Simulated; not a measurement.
# SrI6SiTe, PBE: a self-consistent calculation at fixed positions

Program: an electronic-structure code (development build), plane waves with its own PAW datasets. The cell is a known structure type with other elements put in, then strained and with its atoms displaced. It was generated, and needn't be a real material.

## Input

Lengths are in Å, energies in eV and positions fractional. Keys for the starting density, mixing and convergence are left out.

```yaml
crystal:
  lattice:
    - [3.549546, 6.020793, -0.08862]
    - [-3.558274, 6.025832, -0.193747]
    - [0.112148, -0.173912, 7.303886]
  atoms:
    - { symbol: Sr, position: [0.982931, 0.015495, 0.98767] }
    - { symbol: I, position: [0.381926, 0.634242, 0.310376] }
    - { symbol: I, position: [0.001328, 0.385169, 0.310288] }
    - { symbol: I, position: [0.625933, 0.990685, 0.310309] }
    - { symbol: I, position: [0.998346, 0.611602, 0.678508] }
    - { symbol: I, position: [0.62484, 0.370462, 0.690163] }
    - { symbol: I, position: [0.385841, 0.002897, 0.672362] }
    - { symbol: Si, position: [0.663848, 0.667574, 0.499039] }
    - { symbol: Te, position: [0.326298, 0.350365, 0.508139] }
kpoints:
  mp_grid: { grid: [3, 3, 3], shift: [0.0, 0.5, 0.0] }
magnetization:
  spin_polarized: false
scf:
  occupations: { method: fermi_dirac }
  lower_state_search: "off"
hamiltonian:
  pseudopotentials: { kind: paw }
  xc: pbe
basis:
  ecutwfc: 420
```

## Result

- Free energy: -56230.5722 eV per cell, -6247.8414 eV per atom (its zero depends on the PAW datasets)
- Energy extrapolated to zero smearing: -56230.4829 eV per cell
- Valence electrons: 132
- k-points at the start of the run: 14
- Spin: not polarised

Electrons near each atom are the smooth valence density's integral over a sphere (radii in Å: Sr 1.40, I 1.40, Si 1.40, Te 1.40). The spheres may overlap, only waves up to 11 Å⁻¹ are summed, and the values aren't ionic charges.

| Atom | Electrons |
|---|---|
| Sr 1 | 7.93 |
| I 2 | 15.28 |
| I 3 | 15.31 |
| I 4 | 15.24 |
| I 5 | 15.39 |
| I 6 | 15.30 |
| I 7 | 15.31 |
| Si 8 | 3.73 |
| Te 9 | 14.75 |

Long-wave Fourier components of the smooth valence density, as its integral over the cell times exp(-iG·r), in electrons:

| h k l | d, Å | Re | Im |
|---|---|---|---|
| 0 0 1 | 7.295 | -45.7 | 0.18 |
| 0 1 0 | 6.120 | -14.5 | -8.56 |
| 1 0 0 | 6.118 | -13.5 | -7.53 |
| 1 1 0 | 6.018 | -15.0 | 8.77 |
| 0 1 -1 | 4.808 | 15.0 | 7.19 |
| 1 1 -1 | 4.754 | 22.4 | -9.06 |
| 1 0 1 | 4.692 | 17.8 | 10.2 |
| 1 0 -1 | 4.683 | 18.3 | 10.2 |
| 0 1 1 | 4.577 | 22.2 | 5.94 |
| 1 1 1 | 4.538 | 17.7 | -7.70 |
| 0 0 2 | 3.648 | -30.2 | -2.92 |
| 1 -1 0 | 3.553 | -16.5 | 3.90 |
| 1 2 0 | 3.494 | -11.1 | -1.49 |
| 2 1 0 | 3.493 | -15.3 | 1.15 |

This state isn't known to be the ground state.
